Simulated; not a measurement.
# CsAs3Cu, a composed functional: a self-consistent calculation at fixed positions

Program: an electronic-structure code (development build), plane waves with its own PAW datasets. The cell is a known structure type with other elements put in, at an estimated volume. It was generated, and needn't be a real material.

## Input

Lengths are in Å, energies in eV and positions fractional. Keys for the starting density, mixing and convergence are left out.

```yaml
crystal:
  lattice:
    - [5.25084822, 0.0, 0.0]
    - [0.0, 5.25084822, 0.0]
    - [0.0, 0.0, 5.25084822]
  atoms:
    - { symbol: Cs, position: [0.0, 0.0, 0.0] }
    - { symbol: As, position: [0.0, 0.5, 0.5] }
    - { symbol: As, position: [0.5, 0.0, 0.5] }
    - { symbol: As, position: [0.5, 0.5, 0.0] }
    - { symbol: Cu, position: [0.5, 0.5, 0.5] }
kpoints:
  mp_grid: { grid: [4, 4, 4], shift: [0.5, 0.5, 0.5] }
magnetization:
  spin_polarized: false
scf:
  occupations: { method: fermi_dirac }
  lower_state_search: "off"
hamiltonian:
  pseudopotentials: { kind: paw }
  xc: { exchange: r2scan, correlation: pbesol }
basis:
  ecutwfc: 500
```

## Result

- Free energy: -26939.9909 eV per cell, -5387.9982 eV per atom (its zero depends on the PAW datasets)
- Energy extrapolated to zero smearing: -26939.9160 eV per cell
- Valence electrons: 73
- k-points at the start of the run: 4
- Spin: not polarised

Electrons near each atom are the smooth valence density's integral over a sphere (radii in Å: Cs 1.40, As 1.40, Cu 1.40). The spheres may overlap, only waves up to 11 Å⁻¹ are summed, and the values aren't ionic charges.

| Atom | Electrons |
|---|---|
| Cs 1 | 6.74 |
| As 2 | 13.71 |
| As 3 | 13.71 |
| As 4 | 13.71 |
| Cu 5 | 18.37 |

Long-wave Fourier components of the smooth valence density, as its integral over the cell times exp(-iG·r), in electrons:

| h k l | d, Å | Re | Im |
|---|---|---|---|
| 0 0 1 | 5.251 | -24.0 | 0.00 |
| 0 1 0 | 5.251 | -24.0 | 0.00 |
| 1 0 0 | 5.251 | -24.0 | 0.00 |
| 0 1 1 | 3.713 | 8.69 | 0.00 |
| 0 1 -1 | 3.713 | 8.69 | 0.00 |
| 1 0 1 | 3.713 | 8.69 | 0.00 |
| 1 0 -1 | 3.713 | 8.69 | 0.00 |
| 1 1 0 | 3.713 | 8.69 | 0.00 |
| 1 -1 0 | 3.713 | 8.69 | 0.00 |
| 1 1 1 | 3.032 | 18.5 | 0.00 |
| 1 1 -1 | 3.032 | 18.5 | 0.00 |
| 1 -1 1 | 3.032 | 18.5 | 0.00 |
| 1 -1 -1 | 3.032 | 18.5 | 0.00 |
| 0 0 2 | 2.625 | 42.9 | 0.00 |

This state isn't known to be the ground state.
